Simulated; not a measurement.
# Si4Ce2Mn2, a composed functional: a self-consistent calculation at fixed positions

Program: an electronic-structure code (development build), plane waves with its own PAW datasets. The cell matches entry 1528025 of the Crystallography Open Database, at 0.965 times its volume per atom.

## Input

Lengths are in Å, energies in eV and positions fractional. Keys for the starting density, mixing and convergence are left out.

```yaml
crystal:
  lattice:
    - [2.02733702, 8.64066313, 0.0]
    - [2.02733702, -8.64066313, 0.0]
    - [0.0, 0.0, -3.97888481]
  atoms:
    - { symbol: Si, position: [0.465, 0.535, 0.75] }
    - { symbol: Si, position: [0.535, 0.465, 0.25] }
    - { symbol: Ce, position: [0.1013, 0.8987, 0.75] }
    - { symbol: Ce, position: [0.8987, 0.1013, 0.25] }
    - { symbol: Si, position: [0.3246, 0.6754, 0.75] }
    - { symbol: Si, position: [0.6754, 0.3246, 0.25] }
    - { symbol: Mn, position: [0.751, 0.249, 0.75] }
    - { symbol: Mn, position: [0.249, 0.751, 0.25] }
kpoints:
  mp_grid: { grid: [5, 5, 5], shift: [0.0, 0.0, 0.5] }
magnetization:
  spin_polarized: true
scf:
  occupations: { method: fermi_dirac }
hamiltonian:
  pseudopotentials: { kind: paw }
  xc: { exchange: { b88: 0.49, slater: 0.51 }, correlation: pbe }
basis:
  ecutwfc: 420
```

## Result

- Free energy: -23115.6509 eV per cell, -2889.4564 eV per atom (its zero depends on the PAW datasets)
- Energy extrapolated to zero smearing: -23115.4697 eV per cell
- Valence electrons: 70
- k-points at the start of the run: 27
- Spin: collinear
- Total spin moment of the cell: about 3.2 μB

Electrons near each atom are the smooth valence density's integral over a sphere (radii in Å: Si 1.40, Ce 1.40, Mn 1.40). The spheres may overlap, only waves up to 11 Å⁻¹ are summed, and the values aren't ionic charges. The spin moments are the program's own, from other spheres that don't overlap.

| Atom | Electrons | Spin moment, μB |
|---|---|---|
| Si 1 | 3.65 | 0.00 |
| Si 2 | 3.65 | 0.00 |
| Ce 3 | 9.39 | -0.21 |
| Ce 4 | 9.39 | -0.21 |
| Si 5 | 3.74 | -0.05 |
| Si 6 | 3.74 | -0.05 |
| Mn 7 | 14.75 | 1.79 |
| Mn 8 | 14.75 | 1.79 |

Long-wave Fourier components of the smooth valence density, as its integral over the cell times exp(-iG·r), in electrons:

| h k l | d, Å | Re | Im |
|---|---|---|---|
| 1 -1 0 | 8.641 | -20.2 | 0.00 |
| 2 -2 0 | 4.320 | 14.2 | 0.00 |
| 0 1 0 | 3.947 | 5.42 | 0.00 |
| 1 0 0 | 3.947 | 5.42 | 0.00 |
| 1 -1 1 | 3.614 | 7.08 | 0.00 |
| 1 -1 -1 | 3.614 | -7.08 | 0.00 |
| 1 -2 0 | 3.316 | -3.36 | 0.00 |
| 2 -1 0 | 3.316 | -3.36 | 0.00 |
| 2 -2 1 | 2.927 | 5.74 | 0.00 |
| 2 -2 -1 | 2.927 | -5.74 | 0.00 |
| 3 -3 0 | 2.880 | -24.4 | 0.00 |
| 0 1 1 | 2.802 | 13.3 | 0.00 |
| 0 1 -1 | 2.802 | -13.3 | 0.00 |
| 1 0 1 | 2.802 | -13.3 | 0.00 |

This state isn't known to be the ground state. An open f shell has many self-consistent states, and a run often ends in a higher one.
